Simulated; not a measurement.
# Pt2Pd2, a composed functional: a self-consistent calculation at fixed positions

Program: an electronic-structure code (development build), plane waves with its own PAW datasets. The cell is a known structure type with other elements put in, then strained and with its atoms displaced. It was generated, and needn't be a real material.

## Input

Lengths are in Å, energies in eV and positions fractional. Keys for the starting density, mixing and convergence are left out.

```yaml
crystal:
  lattice:
    - [3.929574, -0.013641, -0.034136]
    - [-0.013641, 4.128113, 0.00646]
    - [-0.027858, 0.005272, 3.278779]
  atoms:
    - { symbol: Pt, position: [0.016582, 0.528172, 0.502927] }
    - { symbol: Pt, position: [0.471406, 0.999785, 0.516776] }
    - { symbol: Pd, position: [0.028057, 0.983083, 0.036532], spin: 1.0 }
    - { symbol: Pd, position: [0.479592, 0.502577, 0.998584], spin: -1.0 }
kpoints:
  mp_grid: { grid: [5, 4, 6], shift: [0, 0, 0] }
magnetization:
  spin_polarized: true
scf:
  occupations: { method: gaussian, width: 0.1117 }
hamiltonian:
  pseudopotentials: { kind: paw }
  xc:
    exchange: pbe
    correlation: pbe
    exx: [{ coeff: 0.342, omega: 0.544 }, { coeff: 0.071 }]
basis:
  ecutwfc: 420
```

## Result

- Free energy: -39000.4154 eV per cell, -9750.1038 eV per atom (its zero depends on the PAW datasets)
- Energy extrapolated to zero smearing: -39000.4110 eV per cell
- Valence electrons: 72
- k-points at the start of the run: 62
- Spin: collinear
- Total spin moment of the cell: about -0.9 μB

Electrons near each atom are the smooth valence density's integral over a sphere (radii in Å: Pt 1.40, Pd 1.40). The spheres may overlap, only waves up to 11 Å⁻¹ are summed, and the values aren't ionic charges. The spin moments are the program's own, from other spheres that don't overlap.

| Atom | Electrons | Spin moment, μB |
|---|---|---|
| Pt 1 | 17.44 | -0.32 |
| Pt 2 | 17.44 | -0.25 |
| Pd 3 | 17.99 | -0.15 |
| Pd 4 | 17.89 | -0.21 |

Long-wave Fourier components of the smooth valence density, as its integral over the cell times exp(-iG·r), in electrons:

| h k l | d, Å | Re | Im |
|---|---|---|---|
| 0 1 0 | 4.128 | 0.12 | 4.15 |
| 1 0 0 | 3.929 | 0.03 | -7.94 |
| 0 0 1 | 3.278 | 1.19 | -1.28 |
| 1 -1 0 | 2.856 | 1.29 | -4.11 |
| 1 1 0 | 2.837 | 2.16 | 1.47 |
| 0 1 1 | 2.571 | -0.21 | -2.02 |
| 0 1 -1 | 2.563 | -0.63 | 1.16 |
| 1 0 -1 | 2.539 | -0.28 | 2.69 |
| 1 0 1 | 2.496 | -0.67 | -3.49 |
| 1 -1 -1 | 2.169 | 30.8 | 3.39 |
| 1 1 -1 | 2.156 | 30.2 | 2.32 |
| 1 -1 1 | 2.138 | 29.4 | -1.84 |
| 1 1 1 | 2.134 | 29.7 | -2.98 |
| 0 2 0 | 2.064 | 28.4 | -0.94 |

This state isn't known to be the ground state.
